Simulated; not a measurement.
# Ag2Cs2Cl6, PBE: a self-consistent calculation at fixed positions

Program: an electronic-structure code (development build), plane waves with its own PAW datasets. The cell is a known structure type with other elements put in, then strained and with its atoms displaced. It was generated, and needn't be a real material.

## Input

Lengths are in Å, energies in eV and positions fractional. Keys for the starting density, mixing and convergence are left out.

```yaml
crystal:
  lattice:
    - [0.011265, 7.468346, -0.006913]
    - [7.472175, 0.011265, 0.00083]
    - [3.741101, 3.744962, -5.55422]
  atoms:
    - { symbol: Ag, position: [0.957337, 0.94252, 0.032459] }
    - { symbol: Ag, position: [0.550105, 0.48833, 0.958964] }
    - { symbol: Cs, position: [0.735123, 0.252496, 0.508331] }
    - { symbol: Cs, position: [0.280138, 0.774065, 0.480228] }
    - { symbol: Cl, position: [0.257184, 0.244777, 0.458588] }
    - { symbol: Cl, position: [0.734217, 0.715769, 0.553392] }
    - { symbol: Cl, position: [0.22561, 0.202183, 0.987215] }
    - { symbol: Cl, position: [0.200549, 0.778674, 0.989081] }
    - { symbol: Cl, position: [0.783868, 0.76572, 0.002294] }
    - { symbol: Cl, position: [0.79627, 0.192158, 0.994204] }
kpoints:
  mp_grid: { grid: [3, 3, 3], shift: [0.0, 0.0, 0.5] }
magnetization:
  spin_polarized: false
scf:
  occupations: { method: fermi_dirac }
  lower_state_search: "off"
hamiltonian:
  pseudopotentials: { kind: paw }
  xc: pbe
basis:
  ecutwfc: 420
```

## Result

- Free energy: -33008.5137 eV per cell, -3300.8514 eV per atom (its zero depends on the PAW datasets)
- Energy extrapolated to zero smearing: -33008.5085 eV per cell
- Valence electrons: 98
- k-points at the start of the run: 14
- Spin: not polarised

Electrons near each atom are the smooth valence density's integral over a sphere (radii in Å: Ag 1.40, Cs 1.40, Cl 1.28). The spheres may overlap, only waves up to 11 Å⁻¹ are summed, and the values aren't ionic charges.

| Atom | Electrons |
|---|---|
| Ag 1 | 18.68 |
| Ag 2 | 17.92 |
| Cs 3 | 6.68 |
| Cs 4 | 6.68 |
| Cl 5 | 6.15 |
| Cl 6 | 6.27 |
| Cl 7 | 6.14 |
| Cl 8 | 6.30 |
| Cl 9 | 6.48 |
| Cl 10 | 6.30 |

Long-wave Fourier components of the smooth valence density, as its integral over the cell times exp(-iG·r), in electrons:

| h k l | d, Å | Re | Im |
|---|---|---|---|
| 1 0 1 | 6.202 | 4.37 | 2.31 |
| 0 1 0 | 6.200 | 4.27 | 4.90 |
| 0 1 1 | 6.198 | 4.34 | -2.26 |
| 1 0 0 | 6.191 | 3.15 | 9.58 |
| 0 0 1 | 5.551 | 31.6 | 1.83 |
| 1 1 1 | 5.290 | 31.4 | 10.1 |
| 1 -1 0 | 5.274 | 32.4 | -9.92 |
| 1 1 2 | 3.832 | 29.3 | 6.72 |
| 1 1 0 | 3.828 | 25.7 | 2.82 |
| 1 -1 1 | 3.826 | 29.6 | -4.93 |
| 1 -1 -1 | 3.821 | 26.9 | -7.08 |
| 0 2 1 | 3.736 | 27.3 | 9.74 |
| 2 0 1 | 3.734 | 28.5 | -1.29 |
| 1 0 2 | 3.318 | 9.11 | -4.36 |

This state isn't known to be the ground state.
